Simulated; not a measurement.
# Rh, PBE with spin-orbit coupling: a self-consistent calculation at fixed positions

Program: an electronic-structure code (development build), plane waves with its own PAW datasets. The cell is a known structure type with other elements put in, at an estimated volume. It was generated, and needn't be a real material.

## Input

Lengths are in Å, energies in eV and positions fractional. Keys for the starting density, mixing and convergence are left out.

```yaml
crystal:
  lattice:
    - [-1.611033, 1.611033, 1.329051]
    - [1.611033, -1.611033, 1.329051]
    - [1.611033, 1.611033, -1.329051]
  atoms:
    - { symbol: Rh, position: [0.0, 0.0, 0.0] }
kpoints:
  mp_grid: { grid: [9, 9, 8], shift: [0.5, 0.5, 0.0] }
magnetization:
  noncollinear: true
  spin_orbit: true
scf:
  occupations: { method: methfessel_paxton, width: 0.0196 }
hamiltonian:
  pseudopotentials: { kind: paw_fr }
  xc: pbe
basis:
  ecutwfc: 420
```

## Result

- Free energy: -6404.4693 eV per cell, -6404.4693 eV per atom (its zero depends on the PAW datasets)
- Energy extrapolated to zero smearing: -6404.4693 eV per cell
- Valence electrons: 17
- k-points at the start of the run: 185
- Spin: spinor wavefunctions, with every site's spin moment under 0.01 μB

Electrons near each atom are the smooth valence density's integral over a sphere (radii in Å: Rh 1.40). The spheres may overlap, only waves up to 11 Å⁻¹ are summed, and the values aren't ionic charges.

| Atom | Electrons |
|---|---|
| Rh 1 | 16.46 |

Long-wave Fourier components of the smooth valence density, as its integral over the cell times exp(-iG·r), in electrons:

| h k l | d, Å | Re | Im |
|---|---|---|---|
| 0 0 1 | 2.278 | 7.96 | 0.00 |
| 1 -1 0 | 2.278 | 7.95 | 0.00 |
| 1 0 0 | 2.050 | 6.91 | 0.00 |
| 0 1 0 | 2.050 | 6.91 | 0.00 |
| 0 1 -1 | 2.050 | 6.91 | 0.00 |
| 1 0 -1 | 2.050 | 6.91 | 0.00 |
| 1 -1 1 | 1.611 | 4.48 | 0.00 |
| 1 -1 -1 | 1.611 | 4.48 | 0.00 |
| 1 1 -1 | 1.329 | 2.76 | 0.00 |
| 0 1 -2 | 1.267 | 2.30 | 0.00 |
| 1 0 1 | 1.267 | 2.30 | 0.00 |
| 1 0 -2 | 1.267 | 2.30 | 0.00 |
| 1 -2 1 | 1.267 | 2.29 | 0.00 |
| 2 -1 0 | 1.267 | 2.29 | 0.00 |

This state isn't known to be the ground state.
